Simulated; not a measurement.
# NdS2Rb, PBE: a self-consistent calculation at fixed positions

Program: an electronic-structure code (development build), plane waves with its own PAW datasets. The cell matches entry 4030793 of the Crystallography Open Database, at 1.010 times its volume per atom.

## Input

Lengths are in Å, energies in eV and positions fractional. Keys for the starting density, mixing and convergence are left out.

```yaml
crystal:
  lattice:
    - [2.104272, 3.644705, 0.0]
    - [-2.104272, 3.644705, 0.0]
    - [-2.104272, 1.214898, 7.657793]
  atoms:
    - { symbol: Nd, position: [0.5, 0.0, 0.5] }
    - { symbol: S, position: [0.2327, 0.5346, 0.6981] }
    - { symbol: S, position: [0.7673, 0.4654, 0.3019] }
    - { symbol: Rb, position: [0.0, 0.0, 0.0] }
kpoints:
  mp_grid: { grid: [5, 5, 3], shift: [0.0, 0.5, 0.0] }
magnetization:
  spin_polarized: false
scf:
  occupations: { method: fermi_dirac }
  lower_state_search: "off"
hamiltonian:
  pseudopotentials: { kind: paw }
  xc: pbe
basis:
  ecutwfc: 420
```

## Result

- Free energy: -12408.0896 eV per cell, -3102.0224 eV per atom (its zero depends on the PAW datasets)
- Energy extrapolated to zero smearing: -12407.7671 eV per cell
- Valence electrons: 35
- k-points at the start of the run: 24
- Spin: not polarised

Electrons near each atom are the smooth valence density's integral over a sphere (radii in Å: Nd 1.40, S 1.32, Rb 1.40). The spheres may overlap, only waves up to 11 Å⁻¹ are summed, and the values aren't ionic charges.

| Atom | Electrons |
|---|---|
| Nd 1 | 11.46 |
| S 2 | 5.34 |
| S 3 | 5.34 |
| Rb 4 | 7.48 |

Long-wave Fourier components of the smooth valence density, as its integral over the cell times exp(-iG·r), in electrons:

| h k l | d, Å | Re | Im |
|---|---|---|---|
| 0 0 1 | 7.658 | -7.87 | 0.00 |
| 0 0 2 | 3.829 | 7.79 | 0.00 |
| 1 0 0 | 3.600 | -2.03 | 0.00 |
| 1 1 0 | 3.600 | -2.03 | 0.00 |
| 0 1 1 | 3.600 | -2.03 | 0.00 |
| 1 0 -1 | 3.474 | 6.06 | 0.00 |
| 1 1 1 | 3.474 | 6.06 | 0.00 |
| 0 1 0 | 3.474 | 6.06 | 0.00 |
| 1 0 1 | 3.077 | 16.2 | 0.00 |
| 0 1 2 | 3.077 | 16.2 | 0.00 |
| 1 1 -1 | 3.077 | 16.2 | 0.00 |
| 1 0 -2 | 2.855 | 0.28 | 0.00 |
| 1 1 2 | 2.855 | 0.28 | 0.00 |
| 0 1 -1 | 2.855 | 0.28 | 0.00 |

This state isn't known to be the ground state.
